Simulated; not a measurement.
# Er4InSi4Ni2, a composed functional: a self-consistent calculation at fixed positions

Program: an electronic-structure code (development build), plane waves with its own PAW datasets. The cell is a known structure type with other elements put in, at an estimated volume. It was generated, and needn't be a real material.

## Input

Lengths are in Å, energies in eV and positions fractional. Keys for the starting density, mixing and convergence are left out.

```yaml
crystal:
  lattice:
    - [0.0, 4.158926, 0.0]
    - [7.603426, -2.079463, 0.0]
    - [2.191645, 0.0, -6.560784]
  atoms:
    - { symbol: Er, position: [0.40907, 0.81814, 0.38928] }
    - { symbol: Er, position: [0.59093, 0.18186, 0.61072] }
    - { symbol: Er, position: [0.34474, 0.68948, 0.93673] }
    - { symbol: Er, position: [0.65526, 0.31052, 0.06327] }
    - { symbol: In, position: [0.0, 0.0, 0.0] }
    - { symbol: Si, position: [0.20178, 0.40356, 0.73411] }
    - { symbol: Si, position: [0.79822, 0.59644, 0.26589] }
    - { symbol: Si, position: [0.0649, 0.1298, 0.33817] }
    - { symbol: Si, position: [0.9351, 0.8702, 0.66183] }
    - { symbol: Ni, position: [0.21761, 0.43522, 0.3593] }
    - { symbol: Ni, position: [0.78239, 0.56478, 0.6407] }
kpoints:
  mp_grid: { grid: [5, 3, 3], shift: [0.5, 0.5, 0.5] }
magnetization:
  spin_polarized: false
scf:
  occupations: { method: fermi_dirac, width: 0.1497 }
  lower_state_search: standard
hamiltonian:
  pseudopotentials: { kind: paw }
  xc: { exchange: r2scan, correlation: pbe }
basis:
  ecutwfc: 500
```

## Result

- Free energy: -68244.5074 eV per cell, -6204.0461 eV per atom (its zero depends on the PAW datasets)
- Energy extrapolated to zero smearing: -68243.2303 eV per cell
- Valence electrons: 153
- k-points at the start of the run: 23
- Spin: not polarised

Electrons near each atom are the smooth valence density's integral over a sphere (radii in Å: Er 1.40, In 1.40, Si 1.40, Ni 1.38). The spheres may overlap, only waves up to 11 Å⁻¹ are summed, and the values aren't ionic charges.

| Atom | Electrons |
|---|---|
| Er 1 | 20.01 |
| Er 2 | 20.01 |
| Er 3 | 20.01 |
| Er 4 | 20.01 |
| In 5 | 11.51 |
| Si 6 | 3.49 |
| Si 7 | 3.49 |
| Si 8 | 3.55 |
| Si 9 | 3.55 |
| Ni 10 | 17.84 |
| Ni 11 | 17.84 |

Long-wave Fourier components of the smooth valence density, as its integral over the cell times exp(-iG·r), in electrons:

| h k l | d, Å | Re | Im |
|---|---|---|---|
| 0 1 0 | 7.212 | -18.9 | 0.00 |
| 0 0 1 | 6.561 | -7.88 | 0.00 |
| 0 1 1 | 5.865 | 1.34 | 0.00 |
| 0 1 -1 | 4.231 | 5.57 | 0.00 |
| 1 0 0 | 3.996 | -27.2 | 0.00 |
| 1 -1 0 | 3.996 | -27.2 | 0.00 |
| 0 2 1 | 3.692 | 25.4 | 0.00 |
| 0 2 0 | 3.606 | -14.6 | 0.00 |
| 1 0 1 | 3.554 | -13.8 | 0.00 |
| 1 -1 -1 | 3.554 | -13.7 | 0.00 |
| 0 1 2 | 3.422 | -26.5 | 0.00 |
| 1 0 -1 | 3.287 | 27.7 | 0.00 |
| 1 -1 1 | 3.287 | 27.7 | 0.00 |
| 0 0 2 | 3.280 | 25.4 | 0.00 |

This state isn't known to be the ground state.
